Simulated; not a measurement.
# Mg2F4, PBE: a self-consistent calculation at fixed positions

Program: an electronic-structure code (development build), plane waves with its own PAW datasets. The cell is strained, with displaced atoms. It was generated, and needn't be a real material.

## Input

Lengths are in Å, energies in eV and positions fractional. Keys for the starting density, mixing and convergence are left out.

```yaml
crystal:
  lattice:
    - [4.691913, 0.009336, 0.01378]
    - [0.009336, 4.650498, -0.008133]
    - [0.009093, -0.005367, 3.093277]
  atoms:
    - { symbol: Mg, position: [0.980019, 0.999046, 0.994392] }
    - { symbol: Mg, position: [0.4827, 0.478645, 0.472798] }
    - { symbol: F, position: [0.297045, 0.297137, 0.031411] }
    - { symbol: F, position: [0.207029, 0.788199, 0.459388] }
    - { symbol: F, position: [0.709426, 0.701642, 0.013489] }
    - { symbol: F, position: [0.806703, 0.220224, 0.520147] }
kpoints:
  mp_grid: { grid: [4, 4, 6], shift: [0.0, 0.5, 0.0] }
magnetization:
  spin_polarized: false
scf:
  occupations: { method: methfessel_paxton, width: 0.025 }
  lower_state_search: "off"
hamiltonian:
  pseudopotentials: { kind: paw }
  xc: pbe
basis:
  ecutwfc: 420
```

## Result

- Free energy: -7090.7372 eV per cell, -1181.7895 eV per atom (its zero depends on the PAW datasets)
- Energy extrapolated to zero smearing: -7090.7372 eV per cell
- Valence electrons: 48
- k-points at the start of the run: 48
- Spin: not polarised

Electrons near each atom are the smooth valence density's integral over a sphere (radii in Å: Mg 1.40, F 0.96). The spheres may overlap, only waves up to 11 Å⁻¹ are summed, and the values aren't ionic charges.

| Atom | Electrons |
|---|---|
| Mg 1 | 9.73 |
| Mg 2 | 9.98 |
| F 3 | 6.79 |
| F 4 | 6.77 |
| F 5 | 6.77 |
| F 6 | 6.78 |

Long-wave Fourier components of the smooth valence density, as its integral over the cell times exp(-iG·r), in electrons:

| h k l | d, Å | Re | Im |
|---|---|---|---|
| 1 0 0 | 4.692 | 0.45 | 0.04 |
| 0 1 0 | 4.650 | -1.02 | -1.08 |
| 1 1 0 | 3.309 | 16.1 | 2.10 |
| 1 -1 0 | 3.296 | 16.1 | 0.57 |
| 0 0 1 | 3.093 | 0.20 | -3.30 |
| 1 0 1 | 2.590 | 4.77 | 3.34 |
| 0 1 -1 | 2.580 | 6.88 | -0.44 |
| 1 0 -1 | 2.575 | 9.83 | 0.04 |
| 0 1 1 | 2.571 | 9.22 | 2.76 |
| 2 0 0 | 2.346 | -3.20 | 3.96 |
| 0 2 0 | 2.325 | -3.71 | 2.16 |
| 1 -1 1 | 2.263 | 15.8 | -1.14 |
| 1 1 1 | 2.262 | -15.5 | -0.26 |
| 1 1 -1 | 2.258 | -16.8 | 0.39 |

This state isn't known to be the ground state.
